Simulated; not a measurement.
# Pb2Pd2SO3, PBE: a self-consistent calculation at fixed positions

Program: an electronic-structure code (development build), plane waves with its own PAW datasets. The cell is a crystal's, with a point defect. It was generated, and needn't be a real material.

## Input

Lengths are in Å, energies in eV and positions fractional. Keys for the starting density, mixing and convergence are left out.

```yaml
crystal:
  lattice:
    - [-0.031679, 0.061734, 4.569775]
    - [4.755353, -2.80888, 2.216547]
    - [4.819913, 2.865818, -2.280857]
  atoms:
    - { symbol: Pb, position: [0.004243, 0.759707, 0.240675] }
    - { symbol: Pb, position: [0.967138, 0.251239, 0.736081] }
    - { symbol: Pd, position: [0.518346, 0.984252, 0.514138] }
    - { symbol: Pd, position: [0.484748, 0.493758, 0.983135] }
    - { symbol: S, position: [0.998756, 0.364749, 0.359803] }
    - { symbol: O, position: [0.491994, 0.150115, 0.141646] }
    - { symbol: O, position: [0.011566, 0.64355, 0.658171] }
    - { symbol: O, position: [0.530541, 0.83963, 0.879791] }
kpoints:
  mp_grid: { grid: [5, 4, 4], shift: [0.0, 0.0, 0.0] }
magnetization:
  spin_polarized: true
scf:
  occupations: { method: tetrahedron }
hamiltonian:
  pseudopotentials: { kind: paw }
  xc: pbe
total_charge: 2
basis:
  ecutwfc: 420
```

## Result

- Free energy: -40381.7073 eV per cell, -5047.7134 eV per atom (its zero depends on the PAW datasets)
- Valence electrons: 86
- k-points at the start of the run: 42
- Spin: collinear, with every site's spin moment under 0.01 μB

Electrons near each atom are the smooth valence density's integral over a sphere (radii in Å: Pb 1.40, Pd 1.40, S 1.32, O 0.95). The spheres may overlap, only waves up to 11 Å⁻¹ are summed, and the values aren't ionic charges.

| Atom | Electrons |
|---|---|
| Pb 1 | 12.00 |
| Pb 2 | 11.93 |
| Pd 3 | 17.24 |
| Pd 4 | 17.47 |
| S 5 | 5.81 |
| O 6 | 5.52 |
| O 7 | 5.59 |
| O 8 | 5.54 |

Long-wave Fourier components of the smooth valence density, as its integral over the cell times exp(-iG·r), in electrons:

| h k l | d, Å | Re | Im |
|---|---|---|---|
| 0 0 1 | 4.946 | 1.27 | 3.52 |
| 0 1 0 | 4.894 | 0.36 | 2.00 |
| 0 1 1 | 4.787 | -13.4 | -2.23 |
| 1 0 -1 | 4.145 | -9.54 | -1.25 |
| 1 1 0 | 4.101 | -9.39 | 3.82 |
| 1 0 0 | 3.620 | -9.97 | 2.15 |
| 1 1 -1 | 3.528 | 7.11 | 1.34 |
| 1 -1 -1 | 2.892 | 38.0 | 0.51 |
| 1 1 1 | 2.882 | 34.7 | 1.51 |
| 0 1 -1 | 2.867 | -21.1 | 1.34 |
| 1 0 -2 | 2.865 | -36.4 | 3.13 |
| 1 2 0 | 2.816 | -34.8 | -4.83 |
| 0 1 2 | 2.803 | -1.68 | -3.02 |
| 0 2 1 | 2.775 | -1.13 | 1.08 |

This state isn't known to be the ground state.
